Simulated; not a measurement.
# Ba2PdO3, PBE: a self-consistent calculation at fixed positions

Program: an electronic-structure code (development build), plane waves with its own PAW datasets. The cell is strained, with displaced atoms. It was generated, and needn't be a real material.

## Input

Lengths are in Å, energies in eV and positions fractional. Keys for the starting density, mixing and convergence are left out.

```yaml
crystal:
  lattice:
    - [-0.003067, 0.062231, 3.825522]
    - [0.004217, -4.01602, -0.066186]
    - [6.623823, 1.970003, -1.884998]
  atoms:
    - { symbol: Ba, position: [0.390996, 0.404526, 0.721016] }
    - { symbol: Ba, position: [0.681503, 0.682298, 0.310594] }
    - { symbol: Pd, position: [0.036441, 0.033007, 0.005468] }
    - { symbol: O, position: [0.986985, 0.476994, 0.986285] }
    - { symbol: O, position: [0.132613, 0.084574, 0.291059] }
    - { symbol: O, position: [0.825125, 0.868936, 0.696445] }
kpoints:
  mp_grid: { grid: [5, 5, 3], shift: [0.0, 0.5, 0.5] }
magnetization:
  spin_polarized: false
scf:
  occupations: { method: fermi_dirac }
  lower_state_search: "off"
hamiltonian:
  pseudopotentials: { kind: paw }
  xc: pbe
basis:
  ecutwfc: 420
```

## Result

- Free energy: -20577.5423 eV per cell, -3429.5904 eV per atom (its zero depends on the PAW datasets)
- Energy extrapolated to zero smearing: -20577.5381 eV per cell
- Valence electrons: 56
- k-points at the start of the run: 38
- Spin: not polarised

Electrons near each atom are the smooth valence density's integral over a sphere (radii in Å: Ba 1.40, Pd 1.40, O 0.95). The spheres may overlap, only waves up to 11 Å⁻¹ are summed, and the values aren't ionic charges.

| Atom | Electrons |
|---|---|
| Ba 1 | 7.48 |
| Ba 2 | 7.49 |
| Pd 3 | 17.87 |
| O 4 | 5.73 |
| O 5 | 5.68 |
| O 6 | 5.64 |

Long-wave Fourier components of the smooth valence density, as its integral over the cell times exp(-iG·r), in electrons:

| h k l | d, Å | Re | Im |
|---|---|---|---|
| 0 0 1 | 6.624 | 14.3 | 0.26 |
| 0 1 0 | 3.844 | 9.93 | -0.62 |
| 0 1 -1 | 3.840 | 6.53 | -1.25 |
| 1 0 -1 | 3.675 | 18.6 | -1.30 |
| 1 0 0 | 3.672 | 17.8 | -0.51 |
| 0 0 2 | 3.312 | 2.24 | 0.69 |
| 0 1 1 | 2.974 | 5.24 | -7.42 |
| 0 1 -2 | 2.967 | 4.41 | -2.55 |
| 1 0 -2 | 2.893 | 13.1 | -2.81 |
| 1 0 1 | 2.889 | 12.4 | -5.53 |
| 1 -1 0 | 2.815 | 21.1 | 0.17 |
| 1 1 -1 | 2.725 | 18.9 | -4.99 |
| 1 -1 -1 | 2.593 | 4.79 | 0.53 |
| 1 -1 1 | 2.589 | -0.09 | -0.75 |

This state isn't known to be the ground state.
